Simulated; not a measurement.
# H3LaRh, r2SCAN: a self-consistent calculation at fixed positions

Program: an electronic-structure code (development build), plane waves with its own PAW datasets. The cell is a known structure type with other elements put in, at an estimated volume. It was generated, and needn't be a real material.

## Input

Lengths are in Å, energies in eV and positions fractional. Keys for the starting density, mixing and convergence are left out.

```yaml
crystal:
  lattice:
    - [3.71746748, 0.0, 0.0]
    - [0.0, 3.71746748, 0.0]
    - [0.0, 0.0, 3.71746748]
  atoms:
    - { symbol: H, position: [0.5, 0.0, 0.0] }
    - { symbol: H, position: [0.0, 0.5, 0.0] }
    - { symbol: H, position: [0.0, 0.0, 0.5] }
    - { symbol: La, position: [0.5, 0.5, 0.5] }
    - { symbol: Rh, position: [0.0, 0.0, 0.0] }
kpoints:
  mp_grid: { grid: [5, 5, 5], shift: [0.0, 0.0, 0.0] }
magnetization:
  spin_polarized: false
scf:
  occupations: { method: fermi_dirac }
  lower_state_search: "off"
hamiltonian:
  pseudopotentials: { kind: paw }
  xc: r2scan
basis:
  ecutwfc: 500
```

## Result

- Free energy: -12730.8952 eV per cell, -2546.1790 eV per atom (its zero depends on the PAW datasets)
- Energy extrapolated to zero smearing: -12730.8603 eV per cell
- Valence electrons: 31
- k-points at the start of the run: 10
- Spin: not polarised

Electrons near each atom are the smooth valence density's integral over a sphere (radii in Å: H 0.66, La 1.40, Rh 1.40). The spheres may overlap, only waves up to 11 Å⁻¹ are summed, and the values aren't ionic charges.

| Atom | Electrons |
|---|---|
| H 1 | 0.69 |
| H 2 | 0.69 |
| H 3 | 0.69 |
| La 4 | 8.27 |
| Rh 5 | 16.63 |

Long-wave Fourier components of the smooth valence density, as its integral over the cell times exp(-iG·r), in electrons:

| h k l | d, Å | Re | Im |
|---|---|---|---|
| 0 0 1 | 3.717 | 7.87 | 0.00 |
| 0 1 0 | 3.717 | 7.87 | 0.00 |
| 1 0 0 | 3.717 | 7.87 | 0.00 |
| 0 1 1 | 2.629 | 12.0 | 0.00 |
| 0 1 -1 | 2.629 | 12.0 | 0.00 |
| 1 0 1 | 2.629 | 12.0 | 0.00 |
| 1 0 -1 | 2.629 | 12.0 | 0.00 |
| 1 1 0 | 2.629 | 12.0 | 0.00 |
| 1 -1 0 | 2.629 | 12.0 | 0.00 |
| 1 1 1 | 2.146 | 4.08 | 0.00 |
| 1 1 -1 | 2.146 | 4.08 | 0.00 |
| 1 -1 1 | 2.146 | 4.08 | 0.00 |
| 1 -1 -1 | 2.146 | 4.08 | 0.00 |
| 0 0 2 | 1.859 | 8.01 | 0.00 |

This state isn't known to be the ground state.
